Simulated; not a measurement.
# Ho2Rh2Sn2, PBE: a self-consistent calculation at fixed positions

Program: an electronic-structure code (development build), plane waves with its own PAW datasets. The cell is a known structure type with other elements put in, at an estimated volume. It was generated, and needn't be a real material.

## Input

Lengths are in Å, energies in eV and positions fractional. Keys for the starting density, mixing and convergence are left out.

```yaml
crystal:
  lattice:
    - [2.249303, 3.895906, 0.0]
    - [-2.249303, 3.895906, 0.0]
    - [0.0, 0.0, 7.04544]
  atoms:
    - { symbol: Ho, position: [0.0, 0.0, 0.0] }
    - { symbol: Ho, position: [0.0, 0.0, 0.5] }
    - { symbol: Rh, position: [0.3333, 0.3334, 0.6907] }
    - { symbol: Rh, position: [0.6666, 0.6667, 0.1907] }
    - { symbol: Sn, position: [0.3333, 0.3334, 0.2802] }
    - { symbol: Sn, position: [0.6666, 0.6667, 0.7802] }
kpoints:
  mp_grid: { grid: [5, 5, 3], shift: [0.0, 0.0, 0.0] }
magnetization:
  spin_polarized: false
scf:
  occupations: { method: gaussian, width: 0.0198 }
  lower_state_search: "off"
hamiltonian:
  pseudopotentials: { kind: paw }
  xc: pbe
basis:
  ecutwfc: 420
```

## Result

- Free energy: -47491.2601 eV per cell, -7915.2100 eV per atom (its zero depends on the PAW datasets)
- Energy extrapolated to zero smearing: -47491.2450 eV per cell
- Valence electrons: 104
- k-points at the start of the run: 24
- Spin: not polarised

Electrons near each atom are the smooth valence density's integral over a sphere (radii in Å: Ho 1.40, Rh 1.40, Sn 1.40). The spheres may overlap, only waves up to 11 Å⁻¹ are summed, and the values aren't ionic charges.

| Atom | Electrons |
|---|---|
| Ho 1 | 19.06 |
| Ho 2 | 19.06 |
| Rh 3 | 16.35 |
| Rh 4 | 16.35 |
| Sn 5 | 12.51 |
| Sn 6 | 12.51 |

Long-wave Fourier components of the smooth valence density, as its integral over the cell times exp(-iG·r), in electrons:

| h k l | d, Å | Re | Im |
|---|---|---|---|
| 1 0 0 | 3.896 | 8.85 | -0.01 |
| 0 1 0 | 3.896 | 8.85 | 0.01 |
| 1 1 0 | 3.896 | 8.87 | 0.00 |
| 0 0 2 | 3.523 | -4.99 | -9.59 |
| 0 1 1 | 3.409 | 3.74 | 10.4 |
| 0 1 -1 | 3.409 | -3.73 | 10.4 |
| 1 0 1 | 3.409 | 3.73 | 10.4 |
| 1 0 -1 | 3.409 | -3.74 | 10.4 |
| 1 1 1 | 3.409 | -3.74 | -10.4 |
| 1 1 -1 | 3.409 | 3.74 | -10.4 |
| 0 1 2 | 2.613 | 38.0 | 3.73 |
| 0 1 -2 | 2.613 | 38.0 | -3.74 |
| 1 0 2 | 2.613 | 38.0 | 3.74 |
| 1 0 -2 | 2.613 | 38.0 | -3.73 |

This state isn't known to be the ground state.
